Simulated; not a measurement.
# CsF, r2SCAN: a self-consistent calculation at fixed positions

Program: an electronic-structure code (development build), plane waves with its own PAW datasets. The cell matches entry 9008621 of the Crystallography Open Database, at 1.028 times its volume per atom.

## Input

Lengths are in Å, energies in eV and positions fractional. Keys for the starting density, mixing and convergence are left out.

```yaml
crystal:
  lattice:
    - [0.0, 3.031507, 3.031507]
    - [3.031507, 0.0, 3.031507]
    - [3.031507, 3.031507, 0.0]
  atoms:
    - { symbol: Cs, position: [0.0, 0.0, 0.0] }
    - { symbol: F, position: [0.5, 0.5, 0.5] }
kpoints:
  mp_grid: { grid: [5, 5, 5], shift: [0.0, 0.0, 0.0] }
magnetization:
  spin_polarized: false
scf:
  occupations: { method: fermi_dirac }
  lower_state_search: "off"
hamiltonian:
  pseudopotentials: { kind: paw }
  xc: r2scan
basis:
  ecutwfc: 500
```

## Result

- Free energy: -6498.4903 eV per cell, -3249.2451 eV per atom (its zero depends on the PAW datasets)
- Energy extrapolated to zero smearing: -6498.4903 eV per cell
- Valence electrons: 16
- k-points at the start of the run: 10
- Spin: not polarised

Electrons near each atom are the smooth valence density's integral over a sphere (radii in Å: Cs 1.40, F 0.96). The spheres may overlap, only waves up to 11 Å⁻¹ are summed, and the values aren't ionic charges.

| Atom | Electrons |
|---|---|
| Cs 1 | 6.69 |
| F 2 | 6.70 |

Long-wave Fourier components of the smooth valence density, as its integral over the cell times exp(-iG·r), in electrons:

| h k l | d, Å | Re | Im |
|---|---|---|---|
| 0 0 1 | 3.501 | -2.12 | 0.00 |
| 0 1 0 | 3.501 | -2.12 | 0.00 |
| 1 0 0 | 3.501 | -2.12 | 0.00 |
| 1 1 1 | 3.501 | -2.12 | 0.00 |
| 0 1 1 | 3.031 | 8.74 | 0.00 |
| 1 0 1 | 3.031 | 8.74 | 0.00 |
| 1 1 0 | 3.031 | 8.74 | 0.00 |
| 1 2 1 | 2.144 | 5.24 | 0.00 |
| 2 1 1 | 2.144 | 5.24 | 0.00 |
| 0 1 -1 | 2.144 | 5.24 | 0.00 |
| 1 0 -1 | 2.144 | 5.24 | 0.00 |
| 1 1 2 | 2.144 | 5.24 | 0.00 |
| 1 -1 0 | 2.144 | 5.24 | 0.00 |
| 0 1 2 | 1.828 | -3.34 | 0.00 |

This state isn't known to be the ground state.
